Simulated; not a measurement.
# Mg4Li4N4, PBEsol: a self-consistent calculation at fixed positions

Program: an electronic-structure code (development build), plane waves with its own PAW datasets. The cell is a slab in vacuum. It was generated, and needn't be a real material.

## Input

Lengths are in Å, energies in eV and positions fractional. Keys for the starting density, mixing and convergence are left out.

```yaml
crystal:
  lattice:
    - [8.019415, 0.0, 0.0]
    - [1.372864, 5.993627, 0.0]
    - [0.0, 0.0, 11.012367]
  atoms:
    - { symbol: Mg, position: [0.198484, 0.093905, 0.083689] }
    - { symbol: Mg, position: [0.400396, 0.529316, 0.043612] }
    - { symbol: Mg, position: [0.666361, 0.601236, 0.065167] }
    - { symbol: Mg, position: [0.868355, 0.030028, 0.027917] }
    - { symbol: Li, position: [0.240823, 0.737319, 0.21402] }
    - { symbol: Li, position: [0.49575, 0.15235, 0.136332] }
    - { symbol: Li, position: [0.707878, 0.277916, 0.204015] }
    - { symbol: Li, position: [0.982049, 0.67644, 0.135512] }
    - { symbol: "N", position: [0.439963, 0.824212, 0.092669] }
    - { symbol: "N", position: [0.208886, 0.41232, 0.151772] }
    - { symbol: "N", position: [0.989461, 0.987529, 0.194852] }
    - { symbol: "N", position: [0.625247, 0.288747, 0.031075] }
kpoints:
  mp_grid: { grid: [3, 3, 1], shift: [0.5, 0.0, 0.0] }
magnetization:
  spin_polarized: false
scf:
  occupations: { method: methfessel_paxton, width: 0.1017 }
  lower_state_search: "off"
hamiltonian:
  pseudopotentials: { kind: paw }
  xc: pbesol
basis:
  ecutwfc: 420
```

## Result

- Free energy: -9970.3892 eV per cell, -830.8658 eV per atom (its zero depends on the PAW datasets)
- Energy extrapolated to zero smearing: -9970.3907 eV per cell
- Valence electrons: 72
- k-points at the start of the run: 5
- Spin: not polarised

Electrons near each atom are the smooth valence density's integral over a sphere (radii in Å: Mg 1.40, Li 1.40, N 1.02). The spheres may overlap, only waves up to 11 Å⁻¹ are summed, and the values aren't ionic charges.

| Atom | Electrons |
|---|---|
| Mg 1 | 9.10 |
| Mg 2 | 9.56 |
| Mg 3 | 9.34 |
| Mg 4 | 9.09 |
| Li 5 | 2.88 |
| Li 6 | 3.24 |
| Li 7 | 2.83 |
| Li 8 | 2.99 |
| N 9 | 4.69 |
| N 10 | 4.55 |
| N 11 | 4.53 |
| N 12 | 4.74 |

Long-wave Fourier components of the smooth valence density, as its integral over the cell times exp(-iG·r), in electrons:

| h k l | d, Å | Re | Im |
|---|---|---|---|
| 0 0 1 | 11.012 | 54.6 | -35.1 |
| 1 0 0 | 7.817 | -5.38 | -2.17 |
| 1 0 1 | 6.374 | -13.2 | -0.11 |
| 1 0 -1 | 6.374 | -2.40 | 1.62 |
| 0 1 0 | 5.994 | 1.60 | -2.02 |
| 0 0 2 | 5.506 | 22.0 | -42.6 |
| 1 1 0 | 5.370 | 18.2 | -1.87 |
| 0 1 1 | 5.264 | -0.28 | -3.67 |
| 0 1 -1 | 5.264 | 0.04 | -0.02 |
| 1 1 1 | 4.827 | 12.8 | -9.27 |
| 1 1 -1 | 4.827 | 14.8 | 3.19 |
| 1 0 2 | 4.502 | -15.9 | 10.0 |
| 1 0 -2 | 4.502 | -4.29 | 2.63 |
| 1 -1 0 | 4.314 | 17.5 | 3.29 |

This state isn't known to be the ground state.
